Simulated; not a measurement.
# Mn2Sn4S8, PBE: a self-consistent calculation at fixed positions

Program: an electronic-structure code (development build), plane waves with its own PAW datasets. The cell is a known structure type with other elements put in, then strained and with its atoms displaced. It was generated, and needn't be a real material.

## Input

Lengths are in Å, energies in eV and positions fractional. Keys for the starting density, mixing and convergence are left out.

```yaml
crystal:
  lattice:
    - [0.063813, 5.623261, 5.578732]
    - [5.622816, 0.25139, 5.391155]
    - [5.774765, 5.587633, 0.099441]
  atoms:
    - { symbol: Mn, position: [0.984788, 0.942062, 0.034947] }
    - { symbol: Mn, position: [0.223037, 0.248047, 0.27305] }
    - { symbol: Sn, position: [0.60944, 0.578129, 0.657665] }
    - { symbol: Sn, position: [0.143781, 0.621758, 0.619238] }
    - { symbol: Sn, position: [0.632801, 0.621947, 0.148067] }
    - { symbol: Sn, position: [0.587133, 0.125513, 0.639824] }
    - { symbol: S, position: [0.36771, 0.370616, 0.44113] }
    - { symbol: S, position: [0.383355, 0.889677, 0.821031] }
    - { symbol: S, position: [0.411746, 0.374672, 0.828743] }
    - { symbol: S, position: [0.894645, 0.404476, 0.805837] }
    - { symbol: S, position: [0.822262, 0.355915, 0.43446] }
    - { symbol: S, position: [0.855704, 0.90677, 0.861339] }
    - { symbol: S, position: [0.415197, 0.853303, 0.377773] }
    - { symbol: S, position: [0.862144, 0.889646, 0.424017] }
kpoints:
  mp_grid: { grid: [3, 3, 3], shift: [0.0, 0.5, 0.0] }
magnetization:
  spin_polarized: false
scf:
  occupations: { method: fermi_dirac }
  lower_state_search: "off"
hamiltonian:
  pseudopotentials: { kind: paw }
  xc: pbe
basis:
  ecutwfc: 420
```

## Result

- Free energy: -39107.0194 eV per cell, -2793.3585 eV per atom (its zero depends on the PAW datasets)
- Energy extrapolated to zero smearing: -39106.6489 eV per cell
- Valence electrons: 134
- k-points at the start of the run: 14
- Spin: not polarised

Electrons near each atom are the smooth valence density's integral over a sphere (radii in Å: Mn 1.40, Sn 1.40, S 1.32). The spheres may overlap, only waves up to 11 Å⁻¹ are summed, and the values aren't ionic charges.

| Atom | Electrons |
|---|---|
| Mn 1 | 13.99 |
| Mn 2 | 13.86 |
| Sn 3 | 12.44 |
| Sn 4 | 12.23 |
| Sn 5 | 12.10 |
| Sn 6 | 12.49 |
| S 7 | 5.48 |
| S 8 | 5.28 |
| S 9 | 5.57 |
| S 10 | 5.26 |
| S 11 | 5.38 |
| S 12 | 5.27 |
| S 13 | 5.31 |
| S 14 | 5.26 |

Long-wave Fourier components of the smooth valence density, as its integral over the cell times exp(-iG·r), in electrons:

| h k l | d, Å | Re | Im |
|---|---|---|---|
| 1 1 1 | 6.539 | -8.25 | 1.39 |
| 1 0 0 | 6.443 | -7.51 | 4.47 |
| 0 0 1 | 6.375 | -12.4 | 9.36 |
| 0 1 0 | 6.150 | -5.67 | 4.23 |
| 0 1 1 | 5.663 | 7.84 | 3.66 |
| 1 0 1 | 5.471 | 4.36 | -2.33 |
| 1 1 0 | 5.429 | 1.90 | 4.44 |
| 1 1 2 | 4.014 | 24.9 | 7.99 |
| 2 1 1 | 3.960 | 22.6 | 2.52 |
| 1 0 -1 | 3.954 | 22.5 | 12.4 |
| 1 2 1 | 3.885 | 22.4 | 1.48 |
| 1 -1 0 | 3.860 | 23.1 | -3.58 |
| 0 1 -1 | 3.755 | 19.9 | 12.8 |
| 1 2 2 | 3.429 | 20.0 | -17.4 |

This state isn't known to be the ground state.
